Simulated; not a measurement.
# Ir2O4, PBE: a self-consistent calculation at fixed positions

Program: an electronic-structure code (development build), plane waves with its own PAW datasets. The cell is disordered. It was generated, and needn't be a real material.

## Input

Lengths are in Å, energies in eV and positions fractional. Keys for the starting density, mixing and convergence are left out.

```yaml
crystal:
  lattice:
    - [4.040258, 0.819559, -0.430417]
    - [0.580758, 4.699086, 0.914004]
    - [0.370991, -0.221312, 3.550837]
  atoms:
    - { symbol: Ir, position: [0.113249, 0.449006, 0.194065] }
    - { symbol: Ir, position: [0.636923, 0.38155, 0.708722] }
    - { symbol: O, position: [0.10489, 0.762932, 0.632194] }
    - { symbol: O, position: [0.485616, 0.769837, 0.084201] }
    - { symbol: O, position: [0.031869, 0.951279, 0.042136] }
    - { symbol: O, position: [0.636204, 0.070827, 0.269138] }
kpoints:
  mp_grid: { grid: [5, 4, 5], shift: [0.5, 0.0, 0.5] }
magnetization:
  spin_polarized: false
scf:
  occupations: { method: fermi_dirac }
  lower_state_search: "off"
hamiltonian:
  pseudopotentials: { kind: paw }
  xc: pbe
basis:
  ecutwfc: 420
```

## Result

- Free energy: -26122.2613 eV per cell, -4353.7102 eV per atom (its zero depends on the PAW datasets)
- Energy extrapolated to zero smearing: -26122.1585 eV per cell
- Valence electrons: 58
- k-points at the start of the run: 51
- Spin: not polarised

Electrons near each atom are the smooth valence density's integral over a sphere (radii in Å: Ir 1.40, O 0.95). The spheres may overlap, only waves up to 11 Å⁻¹ are summed, and the values aren't ionic charges.

| Atom | Electrons |
|---|---|
| Ir 1 | 15.62 |
| Ir 2 | 15.60 |
| O 3 | 5.38 |
| O 4 | 5.34 |
| O 5 | 5.36 |
| O 6 | 5.37 |

Long-wave Fourier components of the smooth valence density, as its integral over the cell times exp(-iG·r), in electrons:

| h k l | d, Å | Re | Im |
|---|---|---|---|
| 0 1 0 | 4.561 | -11.5 | -3.41 |
| 1 0 0 | 3.960 | 1.83 | 0.58 |
| 1 1 0 | 3.555 | 7.08 | 6.71 |
| 0 0 1 | 3.536 | 5.70 | -4.41 |
| 0 1 1 | 3.024 | 3.30 | -0.28 |
| 1 0 -1 | 2.717 | 9.75 | 2.47 |
| 1 -1 0 | 2.630 | -7.84 | -0.99 |
| 0 1 -1 | 2.610 | 1.33 | 5.38 |
| 1 1 1 | 2.593 | 0.75 | 13.3 |
| 1 0 1 | 2.564 | -4.88 | -8.70 |
| 1 1 -1 | 2.428 | -6.00 | -19.6 |
| 1 2 0 | 2.291 | 6.12 | 1.94 |
| 0 2 0 | 2.281 | 4.55 | 12.1 |
| 1 -1 -1 | 2.250 | -14.2 | 2.46 |

This state isn't known to be the ground state.
